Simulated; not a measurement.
# TlPbC3O6, PBE: a self-consistent calculation at fixed positions

Program: an electronic-structure code (development build), plane waves with its own PAW datasets. The cell is a known structure type with other elements put in, then strained and with its atoms displaced. It was generated, and needn't be a real material.

## Input

Lengths are in Å, energies in eV and positions fractional. Keys for the starting density, mixing and convergence are left out.

```yaml
crystal:
  lattice:
    - [5.353835, -0.189038, -0.0812]
    - [-0.189038, 5.520903, -0.035848]
    - [-0.0812, -0.035848, 5.531677]
  atoms:
    - { symbol: Tl, position: [0.976073, 0.992915, 0.013968] }
    - { symbol: Pb, position: [0.504199, 0.480717, 0.537813] }
    - { symbol: C, position: [0.03669, 0.523039, 0.523866] }
    - { symbol: C, position: [0.461786, 0.980673, 0.521656] }
    - { symbol: C, position: [0.515492, 0.470561, 0.966518] }
    - { symbol: O, position: [0.989265, 0.247047, 0.503952] }
    - { symbol: O, position: [0.975013, 0.750715, 0.477254] }
    - { symbol: O, position: [0.512908, 0.985425, 0.238] }
    - { symbol: O, position: [0.48893, 0.018478, 0.773114] }
    - { symbol: O, position: [0.236041, 0.551716, 0.021585] }
    - { symbol: O, position: [0.775429, 0.523851, 0.980037] }
kpoints:
  mp_grid: { grid: [4, 3, 3], shift: [0.0, 0.0, 0.0] }
magnetization:
  spin_polarized: false
scf:
  occupations: { method: fermi_dirac }
  lower_state_search: "off"
hamiltonian:
  pseudopotentials: { kind: paw }
  xc: pbe
total_charge: -1
basis:
  ecutwfc: 420
```

## Result

- Free energy: -27485.2539 eV per cell, -2498.6594 eV per atom (its zero depends on the PAW datasets)
- Energy extrapolated to zero smearing: -27485.1580 eV per cell
- Valence electrons: 76
- k-points at the start of the run: 19
- Spin: not polarised

Electrons near each atom are the smooth valence density's integral over a sphere (radii in Å: Tl 1.40, Pb 1.40, C 1.06, O 0.95). The spheres may overlap, only waves up to 11 Å⁻¹ are summed, and the values aren't ionic charges.

| Atom | Electrons |
|---|---|
| Tl 1 | 11.15 |
| Pb 2 | 11.98 |
| C 3 | 4.18 |
| C 4 | 3.87 |
| C 5 | 3.93 |
| O 6 | 5.53 |
| O 7 | 5.72 |
| O 8 | 5.45 |
| O 9 | 5.62 |
| O 10 | 5.46 |
| O 11 | 5.67 |

Long-wave Fourier components of the smooth valence density, as its integral over the cell times exp(-iG·r), in electrons:

| h k l | d, Å | Re | Im |
|---|---|---|---|
| 0 0 1 | 5.529 | -2.46 | 2.54 |
| 0 1 0 | 5.510 | -3.52 | 1.77 |
| 1 0 0 | 5.342 | -2.72 | 1.72 |
| 1 -1 0 | 3.977 | 3.78 | -1.57 |
| 0 1 -1 | 3.932 | 4.00 | 6.24 |
| 1 0 -1 | 3.902 | 5.39 | 5.30 |
| 0 1 1 | 3.875 | 8.65 | -1.10 |
| 1 0 1 | 3.785 | 4.80 | -2.51 |
| 1 1 0 | 3.708 | 4.59 | 3.03 |
| 1 -1 -1 | 3.247 | 0.45 | -0.57 |
| 1 -1 1 | 3.210 | 5.39 | 2.01 |
| 1 1 -1 | 3.125 | 3.18 | 0.05 |
| 1 1 1 | 3.037 | 5.82 | 2.05 |
| 0 0 2 | 2.765 | 25.7 | -2.95 |

This state isn't known to be the ground state.
